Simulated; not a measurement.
# O7Zr2B2, r2SCAN: a self-consistent calculation at fixed positions

Program: an electronic-structure code (development build), plane waves with its own PAW datasets. The cell is a known structure type with other elements put in, at an estimated volume. It was generated, and needn't be a real material.

## Input

Lengths are in Å, energies in eV and positions fractional. Keys for the starting density, mixing and convergence are left out.

```yaml
crystal:
  lattice:
    - [3.04763, 3.982587, 0.0]
    - [3.04763, -3.982587, 0.0]
    - [0.970012, 0.0, -4.279889]
  atoms:
    - { symbol: O, position: [0.3934, 0.0782, 0.7863] }
    - { symbol: O, position: [0.9218, 0.6066, 0.2137] }
    - { symbol: O, position: [0.6066, 0.9218, 0.2137] }
    - { symbol: O, position: [0.0782, 0.3934, 0.7863] }
    - { symbol: O, position: [0.0, 0.0, 0.5] }
    - { symbol: O, position: [0.3934, 0.3934, 0.2792] }
    - { symbol: O, position: [0.6066, 0.6066, 0.7208] }
    - { symbol: Zr, position: [0.30944, 0.69056, 0.0] }
    - { symbol: Zr, position: [0.69056, 0.30944, 0.0] }
    - { symbol: B, position: [0.22379, 0.22379, 0.59156] }
    - { symbol: B, position: [0.77621, 0.77621, 0.40844] }
kpoints:
  mp_grid: { grid: [4, 4, 4], shift: [0.0, 0.0, 0.5] }
magnetization:
  spin_polarized: false
scf:
  occupations: { method: cold, width: 0.1016 }
  lower_state_search: "off"
hamiltonian:
  pseudopotentials: { kind: paw }
  xc: r2scan
basis:
  ecutwfc: 500
```

## Result

- Free energy: -12696.6564 eV per cell, -1154.2415 eV per atom (its zero depends on the PAW datasets)
- Energy extrapolated to zero smearing: -12696.6564 eV per cell
- Valence electrons: 72
- k-points at the start of the run: 20
- Spin: not polarised

Electrons near each atom are the smooth valence density's integral over a sphere (radii in Å: O 0.95, Zr 1.40, B 1.15). The spheres may overlap, only waves up to 11 Å⁻¹ are summed, and the values aren't ionic charges.

| Atom | Electrons |
|---|---|
| O 1 | 5.98 |
| O 2 | 5.98 |
| O 3 | 5.98 |
| O 4 | 5.98 |
| O 5 | 5.94 |
| O 6 | 6.02 |
| O 7 | 6.02 |
| Zr 8 | 11.05 |
| Zr 9 | 11.05 |
| B 10 | 4.36 |
| B 11 | 4.36 |

Long-wave Fourier components of the smooth valence density, as its integral over the cell times exp(-iG·r), in electrons:

| h k l | d, Å | Re | Im |
|---|---|---|---|
| 0 1 0 | 4.764 | -7.56 | 0.00 |
| 1 0 0 | 4.764 | -7.56 | 0.00 |
| 0 0 1 | 4.280 | 10.6 | 0.00 |
| 1 -1 0 | 3.983 | -0.53 | 0.00 |
| 0 1 1 | 3.508 | -2.84 | 0.00 |
| 1 0 1 | 3.508 | -2.84 | 0.00 |
| 1 1 0 | 2.972 | -1.66 | 0.00 |
| 0 1 -1 | 2.936 | -12.7 | 0.00 |
| 1 0 -1 | 2.936 | -12.7 | 0.00 |
| 1 -1 1 | 2.916 | -17.8 | 0.00 |
| 1 -1 -1 | 2.916 | -17.8 | 0.00 |
| 1 1 1 | 2.742 | 15.0 | 0.00 |
| 2 -1 0 | 2.424 | 4.75 | 0.00 |
| 1 -2 0 | 2.424 | 4.75 | 0.00 |

This state isn't known to be the ground state.
